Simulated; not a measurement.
# La2Ni2As2O2, PBE: a self-consistent calculation at fixed positions

Program: an electronic-structure code (development build), plane waves with its own PAW datasets. The cell is a known structure type with other elements put in, at an estimated volume. It was generated, and needn't be a real material.

## Input

Lengths are in Å, energies in eV and positions fractional. Keys for the starting density, mixing and convergence are left out.

```yaml
crystal:
  lattice:
    - [4.074289, 0.0, 0.0]
    - [0.0, 4.074289, 0.0]
    - [0.0, 0.0, 8.825289]
  atoms:
    - { symbol: La, position: [0.25, 0.25, 0.14154] }
    - { symbol: La, position: [0.75, 0.75, 0.85846] }
    - { symbol: Ni, position: [0.75, 0.25, 0.5] }
    - { symbol: Ni, position: [0.25, 0.75, 0.5] }
    - { symbol: As, position: [0.25, 0.25, 0.6512] }
    - { symbol: As, position: [0.75, 0.75, 0.3488] }
    - { symbol: O, position: [0.75, 0.25, 0.0] }
    - { symbol: O, position: [0.25, 0.75, 0.0] }
kpoints:
  mp_grid: { grid: [5, 5, 2], shift: [0.5, 0.5, 0.5] }
magnetization:
  spin_polarized: false
scf:
  occupations: { method: fermi_dirac }
  lower_state_search: "off"
hamiltonian:
  pseudopotentials: { kind: paw }
  xc: pbe
total_charge: -2
basis:
  ecutwfc: 420
```

## Result

- Free energy: -35011.9652 eV per cell, -4376.4956 eV per atom (its zero depends on the PAW datasets)
- Energy extrapolated to zero smearing: -35011.8841 eV per cell
- Valence electrons: 102
- k-points at the start of the run: 6
- Spin: not polarised

Electrons near each atom are the smooth valence density's integral over a sphere (radii in Å: La 1.40, Ni 1.38, As 1.40, O 0.95). The spheres may overlap, only waves up to 11 Å⁻¹ are summed, and the values aren't ionic charges.

| Atom | Electrons |
|---|---|
| La 1 | 8.44 |
| La 2 | 8.44 |
| Ni 3 | 17.78 |
| Ni 4 | 17.78 |
| As 5 | 14.36 |
| As 6 | 14.36 |
| O 7 | 5.76 |
| O 8 | 5.76 |

Long-wave Fourier components of the smooth valence density, as its integral over the cell times exp(-iG·r), in electrons:

| h k l | d, Å | Re | Im |
|---|---|---|---|
| 0 0 1 | 8.825 | -27.6 | 0.00 |
| 0 0 2 | 4.413 | 31.3 | 0.00 |
| 0 1 1 | 3.699 | 10.1 | 0.00 |
| 0 1 -1 | 3.699 | -10.1 | 0.00 |
| 1 0 1 | 3.699 | 10.1 | 0.00 |
| 1 0 -1 | 3.699 | -10.1 | 0.00 |
| 0 1 2 | 2.993 | -26.9 | 0.00 |
| 0 1 -2 | 2.993 | 26.9 | 0.00 |
| 1 0 2 | 2.993 | -26.9 | 0.00 |
| 1 0 -2 | 2.993 | 26.9 | 0.00 |
| 0 0 3 | 2.942 | -5.92 | 0.00 |
| 1 1 0 | 2.881 | 8.45 | 0.00 |
| 1 -1 0 | 2.881 | -8.45 | 0.00 |
| 1 1 1 | 2.739 | -10.9 | 0.00 |

This state isn't known to be the ground state.
